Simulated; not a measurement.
# FeF3, HSE06: a self-consistent calculation at fixed positions

Program: an electronic-structure code (development build), plane waves with its own PAW datasets. The cell is a known structure type with other elements put in, at an estimated volume. It was generated, and needn't be a real material.

## Input

Lengths are in Å, energies in eV and positions fractional. Keys for the starting density, mixing and convergence are left out.

```yaml
crystal:
  lattice:
    - [3.794862, 0.0, 0.0]
    - [0.0, 3.794862, 0.0]
    - [0.0, 0.0, 3.794862]
  atoms:
    - { symbol: Fe, position: [0.0, 0.0, 0.0], spin: 4.0 }
    - { symbol: F, position: [0.5, 0.0, 0.0], spin: 0.0 }
    - { symbol: F, position: [0.0, 0.5, 0.0], spin: 0.0 }
    - { symbol: F, position: [0.0, 0.0, 0.5], spin: 0.0 }
kpoints:
  mp_grid: { grid: [5, 5, 5], shift: [0, 0, 0] }
magnetization:
  spin_polarized: true
scf:
  occupations: { method: fermi_dirac }
hamiltonian:
  pseudopotentials: { kind: paw }
  xc: hse06
basis:
  ecutwfc: 420
```

## Result

- Free energy: -6905.3421 eV per cell, -1726.3355 eV per atom (its zero depends on the PAW datasets)
- Energy extrapolated to zero smearing: -6905.3421 eV per cell
- Valence electrons: 37
- k-points at the start of the run: 10
- Spin: collinear
- Total spin moment of the cell: about 5.0 μB

Electrons near each atom are the smooth valence density's integral over a sphere (radii in Å: Fe 1.40, F 0.96). The spheres may overlap, only waves up to 11 Å⁻¹ are summed, and the values aren't ionic charges. The spin moments are the program's own, from other spheres that don't overlap.

| Atom | Electrons | Spin moment, μB |
|---|---|---|
| Fe 1 | 16.20 | 4.14 |
| F 2 | 6.81 | 0.16 |
| F 3 | 6.81 | 0.16 |
| F 4 | 6.81 | 0.16 |

Long-wave Fourier components of the smooth valence density, as its integral over the cell times exp(-iG·r), in electrons:

| h k l | d, Å | Re | Im |
|---|---|---|---|
| 0 0 1 | 3.795 | 18.3 | 0.00 |
| 0 1 0 | 3.795 | 18.3 | 0.00 |
| 1 0 0 | 3.795 | 18.3 | 0.00 |
| 0 1 1 | 2.683 | 5.17 | 0.00 |
| 0 1 -1 | 2.683 | 5.17 | 0.00 |
| 1 0 1 | 2.683 | 5.17 | 0.00 |
| 1 0 -1 | 2.683 | 5.17 | 0.00 |
| 1 1 0 | 2.683 | 5.17 | 0.00 |
| 1 -1 0 | 2.683 | 5.17 | 0.00 |
| 1 1 1 | 2.191 | -4.19 | 0.00 |
| 1 1 -1 | 2.191 | -4.19 | 0.00 |
| 1 -1 1 | 2.191 | -4.19 | 0.00 |
| 1 -1 -1 | 2.191 | -4.19 | 0.00 |
| 0 0 2 | 1.897 | 19.3 | 0.00 |

This state isn't known to be the ground state. A hybrid can settle in a wrong state on a partly filled d or f shell, so these values are doubtful.
